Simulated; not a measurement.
# Br5B2, r2SCAN: a self-consistent calculation at fixed positions

Program: an electronic-structure code (development build), plane waves with its own PAW datasets. The cell is a crystal's, with a point defect. It was generated, and needn't be a real material.

## Input

Lengths are in Å, energies in eV and positions fractional. Keys for the starting density, mixing and convergence are left out.

```yaml
crystal:
  lattice:
    - [6.583186, 0.046135, -0.218675]
    - [-3.251638, 5.663932, 0.099672]
    - [-0.234309, -0.011959, 6.842196]
  atoms:
    - { symbol: Br, position: [0.355838, 0.004911, 0.254143] }
    - { symbol: Br, position: [0.391443, 0.33338, 0.737364] }
    - { symbol: Br, position: [0.937123, 0.334331, 0.227227] }
    - { symbol: Br, position: [0.647945, 0.971576, 0.752994] }
    - { symbol: Br, position: [0.026773, 0.690128, 0.761963] }
    - { symbol: B, position: [0.305526, 0.652222, 0.24789] }
    - { symbol: B, position: [0.657329, 0.335714, 0.776045] }
kpoints:
  mp_grid: { grid: [3, 3, 3], shift: [0.5, 0.0, 0.5] }
magnetization:
  spin_polarized: false
scf:
  occupations: { method: fermi_dirac, width: 0.1267 }
  lower_state_search: "off"
hamiltonian:
  pseudopotentials: { kind: paw }
  xc: r2scan
total_charge: -1
basis:
  ecutwfc: 500
```

## Result

- Free energy: -14273.7760 eV per cell, -2039.1109 eV per atom (its zero depends on the PAW datasets)
- Energy extrapolated to zero smearing: -14273.7154 eV per cell
- Valence electrons: 42
- k-points at the start of the run: 14
- Spin: not polarised

Electrons near each atom are the smooth valence density's integral over a sphere (radii in Å: Br 1.40, B 1.15). The spheres may overlap, only waves up to 11 Å⁻¹ are summed, and the values aren't ionic charges.

| Atom | Electrons |
|---|---|
| Br 1 | 6.11 |
| Br 2 | 6.33 |
| Br 3 | 6.06 |
| Br 4 | 6.00 |
| Br 5 | 5.99 |
| B 6 | 2.17 |
| B 7 | 2.61 |

Long-wave Fourier components of the smooth valence density, as its integral over the cell times exp(-iG·r), in electrons:

| h k l | d, Å | Re | Im |
|---|---|---|---|
| 0 0 1 | 6.831 | 1.22 | 5.52 |
| 1 0 0 | 5.724 | -2.33 | -2.33 |
| 0 1 0 | 5.687 | 0.98 | -3.47 |
| 1 -1 0 | 5.656 | -10.2 | -2.85 |
| 1 0 -1 | 4.523 | 6.59 | 4.30 |
| 1 -1 -1 | 4.483 | -4.98 | -6.27 |
| 0 1 -1 | 4.376 | 1.70 | 1.29 |
| 0 1 1 | 4.364 | -2.68 | -1.65 |
| 1 0 1 | 4.263 | -4.12 | -2.51 |
| 1 -1 1 | 4.240 | 2.55 | 6.28 |
| 0 0 2 | 3.415 | -20.1 | -0.23 |
| 1 1 0 | 3.304 | -3.59 | 3.26 |
| 2 -1 0 | 3.286 | -8.32 | -2.12 |
| 1 -2 0 | 3.264 | -3.08 | 2.96 |

This state isn't known to be the ground state.
